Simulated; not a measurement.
# CrLi7F8, r2SCAN: a self-consistent calculation at fixed positions

Program: an electronic-structure code (development build), plane waves with its own PAW datasets. The cell is a crystal's, with a point defect. It was generated, and needn't be a real material.

## Input

Lengths are in Å, energies in eV and positions fractional. Keys for the starting density, mixing and convergence are left out.

```yaml
crystal:
  lattice:
    - [0.0, 4.06907893, 4.06907893]
    - [4.06907893, 0.0, 4.06907893]
    - [4.06907893, 4.06907893, 0.0]
  atoms:
    - { symbol: Cr, position: [0.0, 0.0, 0.0], spin: 4.0 }
    - { symbol: Li, position: [0.0, 0.0, 0.5] }
    - { symbol: Li, position: [0.0, 0.5, 0.0] }
    - { symbol: Li, position: [0.0, 0.5, 0.5] }
    - { symbol: Li, position: [0.5, 0.0, 0.0] }
    - { symbol: Li, position: [0.5, 0.0, 0.5] }
    - { symbol: Li, position: [0.5, 0.5, 0.0] }
    - { symbol: Li, position: [0.5, 0.5, 0.5] }
    - { symbol: F, position: [0.25, 0.25, 0.25] }
    - { symbol: F, position: [0.264669599, 0.264669599, 0.735330401] }
    - { symbol: F, position: [0.264669599, 0.735330401, 0.264669599] }
    - { symbol: F, position: [0.264669599, 0.735330401, 0.735330401] }
    - { symbol: F, position: [0.735330401, 0.264669599, 0.264669599] }
    - { symbol: F, position: [0.735330401, 0.264669599, 0.735330401] }
    - { symbol: F, position: [0.735330401, 0.735330401, 0.264669599] }
    - { symbol: F, position: [0.75, 0.75, 0.75] }
kpoints:
  mp_grid: { grid: [4, 4, 4], shift: [0.0, 0.0, 0.0] }
magnetization:
  spin_polarized: true
scf:
  occupations: { method: fermi_dirac }
hamiltonian:
  pseudopotentials: { kind: paw }
  xc: r2scan
basis:
  ecutwfc: 500
total_charge: 1
```

## Result

- Free energy: -11327.0762 eV per cell, -707.9423 eV per atom (its zero depends on the PAW datasets)
- Energy extrapolated to zero smearing: -11327.0587 eV per cell
- Valence electrons: 90
- k-points at the start of the run: 36 (the crystal's symmetry wasn't imposed)
- Spin: collinear
- Total spin moment of the cell: about 4.0 μB

Electrons near each atom are the smooth valence density's integral over a sphere (radii in Å: Cr 1.40, Li 1.40, F 0.96). The spheres may overlap, only waves up to 11 Å⁻¹ are summed, and the values aren't ionic charges. The spin moments are the program's own, from other spheres that don't overlap.

| Atom | Electrons | Spin moment, μB |
|---|---|---|
| Cr 1 | 13.03 | 3.30 |
| Li 2 | 3.44 | 0.00 |
| Li 3 | 3.44 | 0.00 |
| Li 4 | 3.44 | 0.00 |
| Li 5 | 3.44 | 0.00 |
| Li 6 | 3.44 | 0.00 |
| Li 7 | 3.44 | 0.00 |
| Li 8 | 4.29 | 0.00 |
| F 9 | 6.76 | 0.00 |
| F 10 | 6.77 | 0.03 |
| F 11 | 6.77 | 0.03 |
| F 12 | 6.76 | 0.00 |
| F 13 | 6.76 | 0.00 |
| F 14 | 6.77 | 0.03 |
| F 15 | 6.77 | 0.03 |
| F 16 | 6.76 | 0.00 |

Long-wave Fourier components of the smooth valence density, as its integral over the cell times exp(-iG·r), in electrons:

| h k l | d, Å | Re | Im |
|---|---|---|---|
| 0 0 1 | 4.699 | 5.57 | 0.00 |
| 0 1 0 | 4.699 | 5.57 | 0.00 |
| 1 0 0 | 4.699 | 5.57 | 0.00 |
| 1 1 1 | 4.699 | 5.56 | 0.00 |
| 0 1 1 | 4.069 | 8.93 | 0.00 |
| 1 0 1 | 4.069 | 8.80 | 0.00 |
| 1 1 0 | 4.069 | 8.80 | 0.00 |
| 0 1 -1 | 2.877 | 7.65 | 0.00 |
| 1 0 -1 | 2.877 | 7.76 | 0.00 |
| 1 1 2 | 2.877 | 7.76 | 0.00 |
| 1 2 1 | 2.877 | 7.76 | 0.00 |
| 1 -1 0 | 2.877 | 7.76 | 0.00 |
| 2 1 1 | 2.877 | 7.65 | 0.00 |
| 1 2 2 | 2.454 | 7.42 | 0.00 |

This state isn't known to be the ground state.
